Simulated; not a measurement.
# H2Er6In2, PBE: a self-consistent calculation at fixed positions

Program: an electronic-structure code (development build), plane waves with its own PAW datasets. The cell is a known structure type with other elements put in, at an estimated volume. It was generated, and needn't be a real material.

## Input

Lengths are in Å, energies in eV and positions fractional. Keys for the starting density, mixing and convergence are left out.

```yaml
crystal:
  lattice:
    - [4.65067813, 0.0, 4.65067813]
    - [0.0, 4.65067813, 0.0]
    - [4.65067813, 0.0, -4.65067813]
  atoms:
    - { symbol: H, position: [0.0, 0.5, 0.5] }
    - { symbol: H, position: [0.5, 0.5, 0.0] }
    - { symbol: Er, position: [0.25, 0.5, 0.25] }
    - { symbol: Er, position: [0.75, 0.5, 0.75] }
    - { symbol: Er, position: [0.25, 0.5, 0.75] }
    - { symbol: Er, position: [0.75, 0.5, 0.25] }
    - { symbol: Er, position: [0.0, 0.0, 0.5] }
    - { symbol: Er, position: [0.5, 0.0, 0.0] }
    - { symbol: In, position: [0.0, 0.0, 0.0] }
    - { symbol: In, position: [0.5, 0.0, 0.5] }
kpoints:
  mp_grid: { grid: [3, 4, 3], shift: [0.5, 0.0, 0.5] }
magnetization:
  spin_polarized: true
scf:
  occupations: { method: gaussian, width: 0.09 }
hamiltonian:
  pseudopotentials: { kind: paw }
  xc: pbe
basis:
  ecutwfc: 420
```

## Result

- Free energy: -83753.6420 eV per cell, -8375.3642 eV per atom (its zero depends on the PAW datasets)
- Energy extrapolated to zero smearing: -83753.5700 eV per cell
- Valence electrons: 160
- k-points at the start of the run: 19 (the crystal's symmetry wasn't imposed)
- Spin: collinear
- Total spin moment of the cell: about 4.8 μB

Electrons near each atom are the smooth valence density's integral over a sphere (radii in Å: H 0.66, Er 1.40, In 1.40). The spheres may overlap, only waves up to 11 Å⁻¹ are summed, and the values aren't ionic charges. The spin moments are the program's own, from other spheres that don't overlap.

| Atom | Electrons | Spin moment, μB |
|---|---|---|
| H 1 | 0.69 | -0.01 |
| H 2 | 0.69 | -0.01 |
| Er 3 | 20.07 | 2.50 |
| Er 4 | 20.07 | 2.50 |
| Er 5 | 20.07 | 2.50 |
| Er 6 | 20.07 | 2.50 |
| Er 7 | 20.07 | -2.53 |
| Er 8 | 20.07 | -2.53 |
| In 9 | 11.61 | 0.00 |
| In 10 | 11.61 | 0.00 |

Long-wave Fourier components of the smooth valence density, as its integral over the cell times exp(-iG·r), in electrons:

| h k l | d, Å | Re | Im |
|---|---|---|---|
| 0 1 0 | 4.651 | -17.2 | 0.00 |
| 1 0 1 | 4.651 | -17.2 | 0.00 |
| 1 0 -1 | 4.651 | -17.2 | 0.00 |
| 0 0 2 | 3.288 | -12.8 | 0.00 |
| 1 1 1 | 3.288 | -12.8 | 0.00 |
| 1 1 -1 | 3.288 | -12.8 | 0.00 |
| 1 -1 1 | 3.288 | -12.8 | 0.00 |
| 1 -1 -1 | 3.288 | -12.8 | 0.00 |
| 2 0 0 | 3.288 | -12.8 | 0.00 |
| 0 1 2 | 2.685 | 92.6 | 0.00 |
| 0 1 -2 | 2.685 | 92.6 | 0.00 |
| 2 1 0 | 2.685 | 92.6 | 0.00 |
| 2 -1 0 | 2.685 | 92.6 | 0.00 |
| 0 2 0 | 2.325 | 84.0 | 0.00 |

A later search on this cell and these settings reached a state 2.5 meV per atom lower, so the state above isn't the ground state. An open f shell has many self-consistent states, and a run often ends in a higher one.
